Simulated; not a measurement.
# F2Zn2P2I8, PBEsol: a self-consistent calculation at fixed positions

Program: an electronic-structure code (development build), plane waves with its own PAW datasets. The cell is a stack of two films. It was generated, and needn't be a real material.

## Input

Lengths are in Å, energies in eV and positions fractional. Keys for the starting density, mixing and convergence are left out.

```yaml
crystal:
  lattice:
    - [3.614037, 0.000865, -0.006423]
    - [1.569186, -3.24377, -0.007653]
    - [-0.04531, 0.038214, 25.394432]
  atoms:
    - { symbol: F, position: [0.059746, 0.188288, 0.104039] }
    - { symbol: F, position: [0.049946, 0.174768, 0.237688] }
    - { symbol: Zn, position: [0.699887, 0.844277, 0.170165] }
    - { symbol: Zn, position: [0.36155, 0.522692, 0.033658] }
    - { symbol: P, position: [0.359662, 0.549909, 0.170882] }
    - { symbol: P, position: [0.692063, 0.874445, 0.032087] }
    - { symbol: I, position: [0.43489, 0.669058, 0.416221] }
    - { symbol: I, position: [0.422491, 0.623254, 0.7594] }
    - { symbol: I, position: [0.330591, 0.758732, 0.590063] }
    - { symbol: I, position: [0.336325, 0.75453, 0.939506] }
    - { symbol: I, position: [0.818896, 0.249028, 0.503255] }
    - { symbol: I, position: [0.816, 0.283739, 0.852864] }
    - { symbol: I, position: [0.900774, 0.133351, 0.331061] }
    - { symbol: I, position: [0.904724, 0.17778, 0.680209] }
kpoints:
  mp_grid: { grid: [6, 6, 1], shift: [0.0, 0.0, 0.0] }
magnetization:
  spin_polarized: false
scf:
  occupations: { method: fermi_dirac, width: 0.0324 }
  lower_state_search: "off"
hamiltonian:
  pseudopotentials: { kind: paw }
  xc: pbesol
basis:
  ecutwfc: 420
```

## Result

- Free energy: -69090.6569 eV per cell, -4935.0469 eV per atom (its zero depends on the PAW datasets)
- Energy extrapolated to zero smearing: -69090.6477 eV per cell
- Valence electrons: 184
- k-points at the start of the run: 20
- Spin: not polarised

Electrons near each atom are the smooth valence density's integral over a sphere (radii in Å: F 0.96, Zn 1.40, P 1.39, I 1.40). The spheres may overlap, only waves up to 11 Å⁻¹ are summed, and the values aren't ionic charges.

| Atom | Electrons |
|---|---|
| F 1 | 6.59 |
| F 2 | 6.57 |
| Zn 3 | 12.02 |
| Zn 4 | 12.18 |
| P 5 | 4.78 |
| P 6 | 4.88 |
| I 7 | 15.13 |
| I 8 | 15.19 |
| I 9 | 15.17 |
| I 10 | 15.18 |
| I 11 | 15.17 |
| I 12 | 15.16 |
| I 13 | 15.03 |
| I 14 | 15.20 |

Long-wave Fourier components of the smooth valence density, as its integral over the cell times exp(-iG·r), in electrons:

| h k l | d, Å | Re | Im |
|---|---|---|---|
| 0 0 1 | 25.394 | -3.56 | 8.48 |
| 0 0 2 | 12.697 | 4.59 | 0.88 |
| 0 0 3 | 8.465 | -0.63 | -5.71 |
| 0 0 4 | 6.349 | -4.69 | 6.04 |
| 0 0 5 | 5.079 | 2.09 | 8.73 |
| 0 0 6 | 4.232 | 7.30 | -10.5 |
| 0 0 7 | 3.628 | 0.45 | -14.6 |
| 1 0 0 | 3.254 | -3.33 | 2.15 |
| 0 1 0 | 3.244 | -1.85 | -0.36 |
| 1 0 -1 | 3.228 | -11.4 | -0.63 |
| 1 0 1 | 3.227 | -1.07 | -19.0 |
| 0 1 -1 | 3.219 | -3.83 | 20.7 |
| 0 1 1 | 3.217 | -9.69 | -5.90 |
| 0 0 8 | 3.174 | -9.87 | -0.74 |

This state isn't known to be the ground state.
